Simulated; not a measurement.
# Y2Rh6B2, r2SCAN: a self-consistent calculation at fixed positions

Program: an electronic-structure code (development build), plane waves with its own PAW datasets. The cell is strained, with displaced atoms. It was generated, and needn't be a real material.

## Input

Lengths are in Å, energies in eV and positions fractional. Keys for the starting density, mixing and convergence are left out.

```yaml
crystal:
  lattice:
    - [8.116814, 0.143795, -0.0049]
    - [0.071897, 4.158322, 0.084782]
    - [-0.00245, 0.084782, 4.202224]
  atoms:
    - { symbol: "Y", position: [0.994775, 0.00632, 0.027802] }
    - { symbol: "Y", position: [0.501542, 0.003269, 0.969889] }
    - { symbol: Rh, position: [0.974975, 0.51705, 0.464802] }
    - { symbol: Rh, position: [0.491854, 0.47114, 0.500754] }
    - { symbol: Rh, position: [0.264008, 0.031466, 0.484022] }
    - { symbol: Rh, position: [0.750755, 0.034827, 0.488187] }
    - { symbol: Rh, position: [0.218585, 0.51989, 0.011526] }
    - { symbol: Rh, position: [0.756753, 0.534299, 0.047738] }
    - { symbol: B, position: [0.261086, 0.495468, 0.541427] }
    - { symbol: B, position: [0.747139, 0.47548, 0.52917] }
kpoints:
  mp_grid: { grid: [3, 4, 4], shift: [0.0, 0.0, 0.5] }
magnetization:
  spin_polarized: false
scf:
  occupations: { method: fermi_dirac }
  lower_state_search: "off"
hamiltonian:
  pseudopotentials: { kind: paw }
  xc: r2scan
basis:
  ecutwfc: 500
```

## Result

- Free energy: -46530.0381 eV per cell, -4653.0038 eV per atom (its zero depends on the PAW datasets)
- Energy extrapolated to zero smearing: -46529.9301 eV per cell
- Valence electrons: 130
- k-points at the start of the run: 24
- Spin: not polarised

Electrons near each atom are the smooth valence density's integral over a sphere (radii in Å: Y 1.40, Rh 1.40, B 1.15). The spheres may overlap, only waves up to 11 Å⁻¹ are summed, and the values aren't ionic charges.

| Atom | Electrons |
|---|---|
| Y 1 | 9.14 |
| Y 2 | 9.02 |
| Rh 3 | 16.76 |
| Rh 4 | 16.78 |
| Rh 5 | 16.61 |
| Rh 6 | 16.75 |
| Rh 7 | 16.55 |
| Rh 8 | 16.68 |
| B 9 | 3.61 |
| B 10 | 3.92 |

Long-wave Fourier components of the smooth valence density, as its integral over the cell times exp(-iG·r), in electrons:

| h k l | d, Å | Re | Im |
|---|---|---|---|
| 1 0 0 | 8.113 | 2.07 | 2.45 |
| 0 0 1 | 4.200 | -16.5 | -9.11 |
| 0 1 0 | 4.154 | -16.0 | -2.81 |
| 2 0 0 | 4.057 | -15.4 | 4.46 |
| 1 1 0 | 3.751 | -4.78 | 3.04 |
| 1 0 -1 | 3.733 | 1.56 | 4.02 |
| 1 0 1 | 3.726 | 7.78 | -6.87 |
| 1 -1 0 | 3.646 | -2.81 | -5.13 |
| 0 1 1 | 3.015 | -6.98 | 12.6 |
| 2 1 0 | 2.954 | -7.50 | 0.86 |
| 2 0 -1 | 2.921 | -7.51 | -12.3 |
| 2 0 1 | 2.914 | -5.71 | -6.37 |
| 0 1 -1 | 2.895 | -8.37 | 4.87 |
| 2 -1 0 | 2.853 | -8.55 | 0.71 |

This state isn't known to be the ground state.
